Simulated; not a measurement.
# NZnLiPbAuHo, r2SCAN: a self-consistent calculation at fixed positions

Program: an electronic-structure code (development build), plane waves with its own PAW datasets. The cell is a stack of two films. It was generated, and needn't be a real material.

## Input

Lengths are in Å, energies in eV and positions fractional. Keys for the starting density, mixing and convergence are left out.

```yaml
crystal:
  lattice:
    - [4.14725, 0.107559, 0.061799]
    - [1.980476, -3.462974, 0.030731]
    - [0.124026, 0.000391, 8.247731]
  atoms:
    - { symbol: "N", position: [0.019835, 0.481454, 0.020293] }
    - { symbol: Zn, position: [0.047806, 0.487485, 0.211675] }
    - { symbol: Li, position: [0.339858, 0.829812, 0.099528] }
    - { symbol: Pb, position: [0.232904, 0.818468, 0.472791] }
    - { symbol: Au, position: [0.54701, 0.144595, 0.621241] }
    - { symbol: Ho, position: [0.900662, 0.469669, 0.78408] }
kpoints:
  mp_grid: { grid: [5, 5, 3], shift: [0.0, 0.0, 0.5] }
magnetization:
  spin_polarized: false
scf:
  occupations: { method: methfessel_paxton, width: 0.0456 }
hamiltonian:
  pseudopotentials: { kind: paw }
  xc: r2scan
basis:
  ecutwfc: 500
```

## Result

- Free energy: -40327.0692 eV per cell, -6721.1782 eV per atom (its zero depends on the PAW datasets)
- Energy extrapolated to zero smearing: -40327.0671 eV per cell
- Valence electrons: 74
- k-points at the start of the run: 38
- Spin: not polarised

Electrons near each atom are the smooth valence density's integral over a sphere (radii in Å: N 1.02, Zn 1.40, Li 1.40, Pb 1.40, Au 1.40, Ho 1.40). The spheres may overlap, only waves up to 11 Å⁻¹ are summed, and the values aren't ionic charges.

| Atom | Electrons |
|---|---|
| N 1 | 5.09 |
| Zn 2 | 12.19 |
| Li 3 | 2.71 |
| Pb 4 | 12.24 |
| Au 5 | 18.26 |
| Ho 6 | 19.25 |

Long-wave Fourier components of the smooth valence density, as its integral over the cell times exp(-iG·r), in electrons:

| h k l | d, Å | Re | Im |
|---|---|---|---|
| 0 0 1 | 8.245 | -11.5 | 15.9 |
| 0 0 2 | 4.122 | -8.63 | -12.2 |
| 1 0 0 | 3.653 | 12.1 | -1.01 |
| 0 1 0 | 3.513 | -14.9 | -4.87 |
| 1 1 0 | 3.489 | -18.6 | -0.90 |
| 1 0 1 | 3.372 | -0.49 | -0.38 |
| 1 0 -1 | 3.308 | 31.1 | 9.99 |
| 1 1 1 | 3.243 | -8.87 | -14.7 |
| 0 1 1 | 3.233 | -5.82 | -0.53 |
| 0 1 -1 | 3.231 | -27.8 | 0.60 |
| 1 1 -1 | 3.184 | -13.7 | -3.07 |
| 1 0 2 | 2.770 | -13.4 | -0.32 |
| 0 0 3 | 2.748 | -8.84 | -2.37 |
| 1 0 -2 | 2.700 | -12.6 | -22.7 |

This state isn't known to be the ground state.
